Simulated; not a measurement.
# GaMn3C, r2SCAN: a self-consistent calculation at fixed positions

Program: an electronic-structure code (development build), plane waves with its own PAW datasets. The cell is strained, with displaced atoms. It was generated, and needn't be a real material.

## Input

Lengths are in Å, energies in eV and positions fractional. Keys for the starting density, mixing and convergence are left out.

```yaml
crystal:
  lattice:
    - [3.752796, 0.101946, -0.043385]
    - [0.101946, 3.748607, -0.06191]
    - [-0.043385, -0.06191, 3.720499]
  atoms:
    - { symbol: Ga, position: [0.996679, 0.003775, 0.024381] }
    - { symbol: Mn, position: [0.050875, 0.500066, 0.51731] }
    - { symbol: Mn, position: [0.460639, 0.000269, 0.480401] }
    - { symbol: Mn, position: [0.556607, 0.475094, 0.966009] }
    - { symbol: C, position: [0.516798, 0.477235, 0.51451] }
kpoints:
  mp_grid: { grid: [5, 5, 5], shift: [0.0, 0.0, 0.5] }
magnetization:
  spin_polarized: false
scf:
  occupations: { method: fermi_dirac }
  lower_state_search: "off"
hamiltonian:
  pseudopotentials: { kind: paw }
  xc: r2scan
basis:
  ecutwfc: 500
```

## Result

- Free energy: -15751.8062 eV per cell, -3150.3612 eV per atom (its zero depends on the PAW datasets)
- Energy extrapolated to zero smearing: -15751.7108 eV per cell
- Valence electrons: 62
- k-points at the start of the run: 63
- Spin: not polarised

Electrons near each atom are the smooth valence density's integral over a sphere (radii in Å: Ga 1.40, Mn 1.40, C 1.06). The spheres may overlap, only waves up to 11 Å⁻¹ are summed, and the values aren't ionic charges.

| Atom | Electrons |
|---|---|
| Ga 1 | 12.49 |
| Mn 2 | 15.63 |
| Mn 3 | 15.53 |
| Mn 4 | 15.66 |
| C 5 | 4.75 |

Long-wave Fourier components of the smooth valence density, as its integral over the cell times exp(-iG·r), in electrons:

| h k l | d, Å | Re | Im |
|---|---|---|---|
| 1 0 0 | 3.748 | -3.95 | -2.00 |
| 0 1 0 | 3.743 | -4.28 | -2.52 |
| 0 0 1 | 3.718 | -4.62 | 1.06 |
| 1 1 0 | 2.723 | 1.56 | -1.17 |
| 0 1 -1 | 2.682 | 0.84 | 4.47 |
| 1 0 -1 | 2.669 | 2.51 | 10.0 |
| 1 0 1 | 2.611 | 1.10 | 7.27 |
| 0 1 1 | 2.596 | 1.44 | -7.03 |
| 1 -1 0 | 2.580 | 0.38 | -4.13 |
| 1 1 -1 | 2.239 | 29.9 | -3.21 |
| 1 1 1 | 2.157 | 28.5 | -1.38 |
| 1 -1 1 | 2.127 | 27.9 | -3.01 |
| 1 -1 -1 | 2.113 | 27.0 | -4.25 |
| 2 0 0 | 1.874 | 24.5 | -5.33 |

This state isn't known to be the ground state.
